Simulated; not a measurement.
# Pd2Si2Th, r2SCAN: a self-consistent calculation at fixed positions

Program: an electronic-structure code (development build), plane waves with its own PAW datasets. The cell matches entry 1539346 of the Crystallography Open Database, at 1.024 times its volume per atom.

## Input

Lengths are in Å, energies in eV and positions fractional. Keys for the starting density, mixing and convergence are left out.

```yaml
crystal:
  lattice:
    - [0.0, 4.220308, 0.0]
    - [4.220308, 0.0, 0.0]
    - [2.110154, 2.110154, -4.999457]
  atoms:
    - { symbol: Pd, position: [0.75, 0.25, 0.5] }
    - { symbol: Pd, position: [0.25, 0.75, 0.5] }
    - { symbol: Si, position: [0.375, 0.375, 0.25] }
    - { symbol: Si, position: [0.625, 0.625, 0.75] }
    - { symbol: Th, position: [0.0, 0.0, 0.0] }
kpoints:
  mp_grid: { grid: [5, 5, 4], shift: [0.5, 0.5, 0.5] }
magnetization:
  spin_polarized: false
scf:
  occupations: { method: gaussian, width: 0.0361 }
  lower_state_search: "off"
hamiltonian:
  pseudopotentials: { kind: paw }
  xc: r2scan
basis:
  ecutwfc: 500
```

## Result

- Free energy: -28498.9583 eV per cell, -5699.7917 eV per atom (its zero depends on the PAW datasets)
- Energy extrapolated to zero smearing: -28498.9577 eV per cell
- Valence electrons: 56
- k-points at the start of the run: 30
- Spin: not polarised

Electrons near each atom are the smooth valence density's integral over a sphere (radii in Å: Pd 1.40, Si 1.40, Th 1.40). The spheres may overlap, only waves up to 11 Å⁻¹ are summed, and the values aren't ionic charges.

| Atom | Electrons |
|---|---|
| Pd 1 | 17.63 |
| Pd 2 | 17.63 |
| Si 3 | 3.68 |
| Si 4 | 3.68 |
| Th 5 | 8.45 |

Long-wave Fourier components of the smooth valence density, as its integral over the cell times exp(-iG·r), in electrons:

| h k l | d, Å | Re | Im |
|---|---|---|---|
| 0 0 1 | 5.000 | -22.8 | 0.00 |
| 0 1 0 | 3.888 | 3.11 | 0.00 |
| 0 1 1 | 3.888 | 3.10 | 0.00 |
| 1 0 0 | 3.888 | 3.11 | 0.00 |
| 1 0 1 | 3.888 | 3.10 | 0.00 |
| 1 1 1 | 2.984 | -17.5 | 0.00 |
| 1 -1 0 | 2.984 | -17.5 | 0.00 |
| 0 1 2 | 2.616 | 3.60 | 0.00 |
| 0 1 -1 | 2.616 | 3.60 | 0.00 |
| 1 0 2 | 2.616 | 3.60 | 0.00 |
| 1 0 -1 | 2.616 | 3.60 | 0.00 |
| 1 1 0 | 2.562 | 22.8 | 0.00 |
| 1 1 2 | 2.562 | 22.8 | 0.00 |
| 1 -1 1 | 2.562 | 22.8 | 0.00 |

This state isn't known to be the ground state.
